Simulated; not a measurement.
# Cd2Sn2Li4S8, PBE: a self-consistent calculation at fixed positions

Program: an electronic-structure code (development build), plane waves with its own PAW datasets. The cell is a known structure type with other elements put in, then strained and with its atoms displaced. It was generated, and needn't be a real material.

## Input

Lengths are in Å, energies in eV and positions fractional. Keys for the starting density, mixing and convergence are left out.

```yaml
crystal:
  lattice:
    - [7.957736, -0.008237, 0.014437]
    - [-0.007292, 7.062456, 0.004679]
    - [0.011883, 0.004351, 6.582838]
  atoms:
    - { symbol: Cd, position: [0.00214, 0.853931, 0.368345] }
    - { symbol: Cd, position: [0.498199, 0.146985, 0.870376] }
    - { symbol: Sn, position: [0.495843, 0.824731, 0.374053] }
    - { symbol: Sn, position: [0.997479, 0.173074, 0.875949] }
    - { symbol: Li, position: [0.754535, 0.663304, 0.877592] }
    - { symbol: Li, position: [0.7427, 0.330044, 0.380118] }
    - { symbol: Li, position: [0.248013, 0.663829, 0.875409] }
    - { symbol: Li, position: [0.256696, 0.332117, 0.379254] }
    - { symbol: S, position: [0.996526, 0.866928, 0.767758] }
    - { symbol: S, position: [0.501382, 0.130173, 0.268008] }
    - { symbol: S, position: [0.728811, 0.668661, 0.251528] }
    - { symbol: S, position: [0.767247, 0.325327, 0.756933] }
    - { symbol: S, position: [0.276388, 0.672188, 0.25651] }
    - { symbol: S, position: [0.229152, 0.326361, 0.752932] }
    - { symbol: S, position: [0.499346, 0.804683, 0.717361] }
    - { symbol: S, position: [0.004969, 0.194197, 0.214113] }
kpoints:
  mp_grid: { grid: [3, 3, 3], shift: [0.0, 0.5, 0.5] }
magnetization:
  spin_polarized: false
scf:
  occupations: { method: gaussian, width: 0.2051 }
  lower_state_search: "off"
hamiltonian:
  pseudopotentials: { kind: paw }
  xc: pbe
basis:
  ecutwfc: 420
```

## Result

- Free energy: -36604.8091 eV per cell, -2287.8006 eV per atom (its zero depends on the PAW datasets)
- Energy extrapolated to zero smearing: -36604.8091 eV per cell
- Valence electrons: 128
- k-points at the start of the run: 14
- Spin: not polarised

Electrons near each atom are the smooth valence density's integral over a sphere (radii in Å: Cd 1.40, Sn 1.40, Li 1.40, S 1.32). The spheres may overlap, only waves up to 11 Å⁻¹ are summed, and the values aren't ionic charges.

| Atom | Electrons |
|---|---|
| Cd 1 | 18.63 |
| Cd 2 | 18.65 |
| Sn 3 | 12.82 |
| Sn 4 | 12.78 |
| Li 5 | 2.72 |
| Li 6 | 2.69 |
| Li 7 | 2.69 |
| Li 8 | 2.72 |
| S 9 | 5.44 |
| S 10 | 5.45 |
| S 11 | 5.42 |
| S 12 | 5.46 |
| S 13 | 5.51 |
| S 14 | 5.44 |
| S 15 | 5.46 |
| S 16 | 5.48 |

Long-wave Fourier components of the smooth valence density, as the integral over the cell of the density times exp(-iG·r), in electrons:

| h k l | d, Å | Re | Im |
|---|---|---|---|
| 1 0 0 | 7.958 | -0.46 | -0.56 |
| 0 1 0 | 7.062 | 29.1 | -0.10 |
| 0 0 1 | 6.583 | 0.35 | -0.16 |
| 1 -1 0 | 5.288 | 0.05 | -3.83 |
| 1 1 0 | 5.277 | 0.73 | 3.17 |
| 1 0 1 | 5.081 | -4.75 | -5.81 |
| 1 0 -1 | 5.063 | -3.77 | 7.01 |
| 0 1 1 | 4.819 | 28.7 | -27.7 |
| 0 1 -1 | 4.812 | -28.4 | -27.5 |
| 1 -1 1 | 4.125 | -5.21 | -5.68 |
| 1 1 1 | 4.124 | -6.36 | -6.17 |
| 1 -1 -1 | 4.120 | -4.97 | 5.71 |
| 1 1 -1 | 4.110 | -5.31 | 6.16 |
| 2 0 0 | 3.979 | 42.6 | 0.78 |

This state isn't known to be the ground state.
